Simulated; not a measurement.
# Se3Eu4, PBE: a self-consistent calculation at fixed positions

Program: an electronic-structure code (development build), plane waves with its own PAW datasets. The cell is a crystal's, with a point defect. It was generated, and needn't be a real material.

## Input

Lengths are in Å, energies in eV and positions fractional. Keys for the starting density, mixing and convergence are left out.

```yaml
crystal:
  lattice:
    - [-3.036314, 3.128416, 6.362171]
    - [3.103013, -2.930685, 6.296654]
    - [3.167466, 3.127353, 0.066107]
  atoms:
    - { symbol: Se, position: [0.305315, 0.720671, 0.429654] }
    - { symbol: Se, position: [0.732092, 0.262682, 0.625663] }
    - { symbol: Se, position: [0.784267, 0.756317, 0.937235] }
    - { symbol: Eu, position: [0.026555, 0.981577, 0.955502] }
    - { symbol: Eu, position: [0.01925, 0.504931, 0.558074] }
    - { symbol: Eu, position: [0.548176, 0.985745, 0.586771] }
    - { symbol: Eu, position: [0.382228, 0.508261, 0.020701] }
kpoints:
  mp_grid: { grid: [3, 3, 4], shift: [0.0, 0.5, 0.5] }
magnetization:
  spin_polarized: false
scf:
  occupations: { method: fermi_dirac }
  lower_state_search: "off"
hamiltonian:
  pseudopotentials: { kind: paw }
  xc: pbe
basis:
  ecutwfc: 420
```

## Result

- Free energy: -51454.0102 eV per cell, -7350.5729 eV per atom (its zero depends on the PAW datasets)
- Energy extrapolated to zero smearing: -51452.2539 eV per cell
- Valence electrons: 116
- k-points at the start of the run: 18
- Spin: not polarised

Electrons near each atom are the smooth valence density's integral over a sphere (radii in Å: Se 1.40, Eu 1.40). The spheres may overlap, only waves up to 11 Å⁻¹ are summed, and the values aren't ionic charges.

| Atom | Electrons |
|---|---|
| Se 1 | 15.26 |
| Se 2 | 15.01 |
| Se 3 | 15.22 |
| Eu 4 | 14.72 |
| Eu 5 | 14.74 |
| Eu 6 | 14.80 |
| Eu 7 | 14.92 |

Long-wave Fourier components of the smooth valence density, as its integral over the cell times exp(-iG·r), in electrons:

| h k l | d, Å | Re | Im |
|---|---|---|---|
| 1 0 0 | 7.177 | 0.73 | 5.34 |
| 0 1 0 | 7.077 | -3.50 | 18.9 |
| 1 1 0 | 6.327 | 12.0 | 15.6 |
| 0 0 1 | 4.449 | -6.94 | 21.9 |
| 1 -1 0 | 4.312 | -14.4 | 13.1 |
| 0 1 1 | 3.814 | 12.1 | 16.9 |
| 2 1 0 | 3.812 | -5.02 | -26.0 |
| 1 0 1 | 3.792 | -11.9 | 6.35 |
| 1 0 -1 | 3.772 | 28.9 | -2.63 |
| 1 2 0 | 3.767 | -2.46 | -18.6 |
| 0 1 -1 | 3.721 | -4.52 | 2.83 |
| 1 1 1 | 3.692 | 5.52 | -1.54 |
| 1 1 -1 | 3.590 | 11.5 | 15.8 |
| 2 0 0 | 3.589 | -1.15 | 8.55 |

This state isn't known to be the ground state.
